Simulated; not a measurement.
# TaS4Tl3, a composed functional: a self-consistent calculation at fixed positions

Program: an electronic-structure code (development build), plane waves with its own PAW datasets. The cell is a crystal's, with a point defect. It was generated, and needn't be a real material.

## Input

Lengths are in Å, energies in eV and positions fractional. Keys for the starting density, mixing and convergence are left out.

```yaml
crystal:
  lattice:
    - [-3.847029, 3.87986, 3.867084]
    - [3.845317, -3.84392, 3.829432]
    - [3.939652, 3.936543, -3.831144]
  atoms:
    - { symbol: Ta, position: [0.382882, 0.387965, 0.366611] }
    - { symbol: S, position: [0.638565, 0.985017, 0.989045] }
    - { symbol: S, position: [0.990274, 0.999235, 0.644919] }
    - { symbol: S, position: [0.973946, 0.601188, 0.990244] }
    - { symbol: Tl, position: [0.01281, 0.529385, 0.518571] }
    - { symbol: Tl, position: [0.507746, 0.012836, 0.52278] }
    - { symbol: Tl, position: [0.495233, 0.484881, 0.989922] }
    - { symbol: S, position: [0.008313, 0.00065, 0.99266] }
kpoints:
  mp_grid: { grid: [2, 2, 2], shift: [0, 0, 0] }
magnetization:
  spin_polarized: false
scf:
  occupations: { method: gaussian, width: 0.1448 }
hamiltonian:
  pseudopotentials: { kind: paw }
  xc:
    exchange: pbe
    correlation: pbe
    exx: { coeff: 0.122, omega: 0.291 }
basis:
  ecutwfc: 420
```

## Result

The hybrid ran on the mesh above. Its free energy and density were then corrected to a 3×4×3 mesh, by adding the change that a PBE run showed between the two meshes.

- Free energy: -47873.6082 eV per cell, -5984.2010 eV per atom (its zero depends on the PAW datasets)
- Valence electrons: 76
- k-points at the start of the run: 8
- Spin: not polarised

Electrons near each atom are the smooth valence density's integral over a sphere (radii in Å: Ta 1.40, S 1.32, Tl 1.40). The spheres may overlap, only waves up to 11 Å⁻¹ are summed, and the values aren't ionic charges.

| Atom | Electrons |
|---|---|
| Ta 1 | 10.70 |
| S 2 | 5.04 |
| S 3 | 5.10 |
| S 4 | 5.02 |
| Tl 5 | 11.13 |
| Tl 6 | 11.13 |
| Tl 7 | 11.14 |
| S 8 | 5.14 |

Long-wave Fourier components of the smooth valence density, as the integral over the cell of the density times exp(-iG·r), in electrons:

| h k l | d, Å | Re | Im |
|---|---|---|---|
| 0 0 1 | 5.581 | -5.89 | 0.28 |
| 1 0 0 | 5.509 | -7.07 | -3.08 |
| 1 0 -1 | 5.474 | 3.45 | -0.13 |
| 0 1 0 | 5.471 | -7.84 | -3.27 |
| 0 1 -1 | 5.458 | 2.35 | -3.85 |
| 1 -1 0 | 5.450 | 2.92 | -1.23 |
| 1 -1 1 | 3.907 | 17.1 | -4.62 |
| 1 -1 -1 | 3.892 | 16.7 | 5.64 |
| 1 1 -1 | 3.848 | 14.8 | -4.08 |
| 1 0 1 | 3.215 | -5.76 | 11.1 |
| 0 1 1 | 3.203 | -5.91 | 9.53 |
| 0 1 -2 | 3.196 | -8.53 | 11.5 |
| 1 0 -2 | 3.195 | -7.99 | 10.6 |
| 1 1 0 | 3.177 | -5.30 | 13.8 |

This state isn't known to be the ground state.
